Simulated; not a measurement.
# RbH, PBE: a self-consistent calculation at fixed positions

Program: an electronic-structure code (development build), plane waves with its own PAW datasets. The cell is a known structure type with other elements put in, then strained and with its atoms displaced. It was generated, and needn't be a real material.

## Input

Lengths are in Å, energies in eV and positions fractional. Keys for the starting density, mixing and convergence are left out.

```yaml
crystal:
  lattice:
    - [-0.006981, 3.21371, 3.133403]
    - [3.238791, 0.063289, 3.063133]
    - [3.327016, 3.231666, -0.024936]
  atoms:
    - { symbol: Rb, position: [0.979863, 0.011073, 0.970018] }
    - { symbol: H, position: [0.464225, 0.423944, 0.541221] }
kpoints:
  mp_grid: { grid: [5, 5, 5], shift: [0.0, 0.5, 0.5] }
magnetization:
  spin_polarized: false
scf:
  occupations: { method: fermi_dirac }
  lower_state_search: "off"
hamiltonian:
  pseudopotentials: { kind: paw }
  xc: pbe
basis:
  ecutwfc: 420
```

## Result

- Free energy: -3283.4630 eV per cell, -1641.7315 eV per atom (its zero depends on the PAW datasets)
- Energy extrapolated to zero smearing: -3283.4630 eV per cell
- Valence electrons: 10
- k-points at the start of the run: 63
- Spin: not polarised

Electrons near each atom are the smooth valence density's integral over a sphere (radii in Å: Rb 1.40, H 0.66). The spheres may overlap, only waves up to 11 Å⁻¹ are summed, and the values aren't ionic charges.

| Atom | Electrons |
|---|---|
| Rb 1 | 7.44 |
| H 2 | 0.58 |

Long-wave Fourier components of the smooth valence density, as its integral over the cell times exp(-iG·r), in electrons:

| h k l | d, Å | Re | Im |
|---|---|---|---|
| 0 0 1 | 3.735 | 4.21 | 1.24 |
| 1 0 0 | 3.712 | 4.22 | 0.45 |
| 1 1 1 | 3.699 | 4.17 | 0.85 |
| 0 1 0 | 3.603 | 4.23 | -0.80 |
| 0 1 1 | 3.284 | 5.53 | 0.75 |
| 1 0 1 | 3.190 | 5.19 | 1.37 |
| 1 1 0 | 3.110 | 5.05 | 0.82 |
| 1 1 2 | 2.318 | 3.00 | 1.24 |
| 1 0 -1 | 2.293 | 3.12 | 0.09 |
| 1 -1 0 | 2.260 | 3.01 | 0.36 |
| 2 1 1 | 2.244 | 2.75 | 1.24 |
| 1 2 1 | 2.225 | 2.73 | 0.84 |
| 0 1 -1 | 2.210 | 2.72 | -0.27 |
| 0 1 2 | 1.993 | 1.35 | 0.56 |

This state isn't known to be the ground state.
